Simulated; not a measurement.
# Pd2Se8Fe2, r2SCAN: a self-consistent calculation at fixed positions

Program: an electronic-structure code (development build), plane waves with its own PAW datasets. The cell is a known structure type with other elements put in, then strained and with its atoms displaced. It was generated, and needn't be a real material.

## Input

Lengths are in Å, energies in eV and positions fractional. Keys for the starting density, mixing and convergence are left out.

```yaml
crystal:
  lattice:
    - [4.348314, -0.011903, 0.009217]
    - [-0.020528, 7.496555, -0.003347]
    - [-0.456483, -0.002337, 8.189157]
  atoms:
    - { symbol: Pd, position: [0.5258, 0.99071, 0.048492] }
    - { symbol: Pd, position: [0.518264, 0.476753, 0.976462] }
    - { symbol: Se, position: [0.095434, 0.23744, 0.597341] }
    - { symbol: Se, position: [0.869708, 0.735811, 0.351345] }
    - { symbol: Se, position: [0.451423, 0.012178, 0.694501] }
    - { symbol: Se, position: [0.641381, 0.53682, 0.3065] }
    - { symbol: Se, position: [0.564828, 0.005713, 0.291559] }
    - { symbol: Se, position: [0.385131, 0.499726, 0.720375] }
    - { symbol: Fe, position: [0.016196, 0.244453, 0.336385] }
    - { symbol: Fe, position: [0.054273, 0.737974, 0.643087] }
    - { symbol: Se, position: [0.148016, 0.264269, 0.06019] }
    - { symbol: Se, position: [0.82843, 0.712728, 0.919504] }
kpoints:
  mp_grid: { grid: [4, 3, 3], shift: [0.0, 0.0, 0.0] }
magnetization:
  spin_polarized: false
scf:
  occupations: { method: fermi_dirac }
  lower_state_search: "off"
hamiltonian:
  pseudopotentials: { kind: paw }
  xc: r2scan
basis:
  ecutwfc: 500
```

## Result

- Free energy: -66759.9004 eV per cell, -5563.3250 eV per atom (its zero depends on the PAW datasets)
- Energy extrapolated to zero smearing: -66759.7373 eV per cell
- Valence electrons: 196
- k-points at the start of the run: 19
- Spin: not polarised

Electrons near each atom are the smooth valence density's integral over a sphere (radii in Å: Pd 1.40, Se 1.40, Fe 1.40). The spheres may overlap, only waves up to 11 Å⁻¹ are summed, and the values aren't ionic charges.

| Atom | Electrons |
|---|---|
| Pd 1 | 17.64 |
| Pd 2 | 17.69 |
| Se 3 | 15.19 |
| Se 4 | 16.11 |
| Se 5 | 14.89 |
| Se 6 | 16.00 |
| Se 7 | 15.67 |
| Se 8 | 15.33 |
| Fe 9 | 15.65 |
| Fe 10 | 15.37 |
| Se 11 | 15.10 |
| Se 12 | 15.10 |

Long-wave Fourier components of the smooth valence density, as its integral over the cell times exp(-iG·r), in electrons:

| h k l | d, Å | Re | Im |
|---|---|---|---|
| 0 0 1 | 8.190 | 4.47 | -5.08 |
| 0 1 0 | 7.497 | -5.00 | -0.17 |
| 0 1 -1 | 5.532 | 6.53 | 7.75 |
| 0 1 1 | 5.527 | -17.0 | -10.4 |
| 1 0 0 | 4.342 | -11.3 | 4.01 |
| 0 0 2 | 4.095 | -9.65 | -1.04 |
| 1 0 -1 | 3.924 | -60.9 | 8.06 |
| 1 -1 0 | 3.766 | 26.6 | 1.42 |
| 1 0 1 | 3.754 | 0.14 | 3.51 |
| 1 1 0 | 3.748 | -43.7 | -5.46 |
| 0 2 0 | 3.748 | 1.36 | -13.1 |
| 0 1 -2 | 3.595 | 15.9 | 9.27 |
| 0 1 2 | 3.592 | -21.6 | -27.9 |
| 1 -1 -1 | 3.483 | 0.65 | 0.24 |

This state isn't known to be the ground state.
